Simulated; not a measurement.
# Fe2Cl4SiBaF6, r2SCAN: a self-consistent calculation at fixed positions

Program: an electronic-structure code (development build), plane waves with its own PAW datasets. The cell is a stack of two films. It was generated, and needn't be a real material.

## Input

Lengths are in Å, energies in eV and positions fractional. Keys for the starting density, mixing and convergence are left out.

```yaml
crystal:
  lattice:
    - [4.024317, -0.046444, -0.022738]
    - [-1.227355, 3.815075, -0.005924]
    - [-0.082052, -0.048583, 14.685924]
  atoms:
    - { symbol: Fe, position: [0.087837, 0.598048, 0.13381] }
    - { symbol: Fe, position: [0.785616, 0.941846, 0.400794] }
    - { symbol: Cl, position: [0.773173, 0.949693, 0.063695] }
    - { symbol: Cl, position: [0.459492, 0.285452, 0.339778] }
    - { symbol: Cl, position: [0.434864, 0.268023, 0.193464] }
    - { symbol: Cl, position: [0.146581, 0.571277, 0.455156] }
    - { symbol: Si, position: [0.781747, 0.071394, 0.812021] }
    - { symbol: Ba, position: [0.386353, 0.655891, 0.608509] }
    - { symbol: F, position: [0.612223, 0.162245, 0.696524] }
    - { symbol: F, position: [0.523872, 0.776327, 0.855801] }
    - { symbol: F, position: [0.015518, 0.871424, 0.702808] }
    - { symbol: F, position: [0.053389, 0.908844, 0.925084] }
    - { symbol: F, position: [0.764459, 0.313788, 0.91876] }
    - { symbol: F, position: [0.076161, 0.325833, 0.778128] }
kpoints:
  mp_grid: { grid: [5, 5, 2], shift: [0.5, 0.5, 0.0] }
magnetization:
  spin_polarized: false
scf:
  occupations: { method: fermi_dirac, width: 0.09 }
  lower_state_search: "off"
hamiltonian:
  pseudopotentials: { kind: paw }
  xc: r2scan
basis:
  ecutwfc: 500
```

## Result

- Free energy: -24764.0770 eV per cell, -1768.8626 eV per atom (its zero depends on the PAW datasets)
- Energy extrapolated to zero smearing: -24763.9382 eV per cell
- Valence electrons: 116
- k-points at the start of the run: 26
- Spin: not polarised

Electrons near each atom are the smooth valence density's integral over a sphere (radii in Å: Fe 1.40, Cl 1.28, Si 1.40, Ba 1.40, F 0.96). The spheres may overlap, only waves up to 11 Å⁻¹ are summed, and the values aren't ionic charges.

| Atom | Electrons |
|---|---|
| Fe 1 | 15.02 |
| Fe 2 | 15.21 |
| Cl 3 | 6.10 |
| Cl 4 | 6.38 |
| Cl 5 | 6.32 |
| Cl 6 | 6.44 |
| Si 7 | 8.40 |
| Ba 8 | 7.57 |
| F 9 | 6.82 |
| F 10 | 6.90 |
| F 11 | 6.78 |
| F 12 | 6.62 |
| F 13 | 6.71 |
| F 14 | 7.02 |

Long-wave Fourier components of the smooth valence density, as its integral over the cell times exp(-iG·r), in electrons:

| h k l | d, Å | Re | Im |
|---|---|---|---|
| 0 0 1 | 14.685 | 3.85 | 3.95 |
| 0 0 2 | 7.343 | -6.30 | 6.38 |
| 0 0 3 | 4.895 | -4.52 | -21.0 |
| 1 0 0 | 3.817 | 12.3 | 7.37 |
| 0 1 0 | 3.801 | 7.11 | 7.43 |
| 1 0 -1 | 3.705 | 11.1 | -1.37 |
| 0 1 -1 | 3.686 | -7.47 | -7.90 |
| 1 0 1 | 3.682 | 7.31 | -2.07 |
| 0 1 1 | 3.673 | -3.62 | 6.22 |
| 0 0 4 | 3.671 | -28.6 | 23.9 |
| 1 0 -2 | 3.404 | 22.3 | 10.5 |
| 0 1 -2 | 3.385 | -3.15 | -4.57 |
| 1 0 2 | 3.369 | -13.4 | 2.44 |
| 0 1 2 | 3.366 | 7.13 | 27.7 |

This state isn't known to be the ground state.
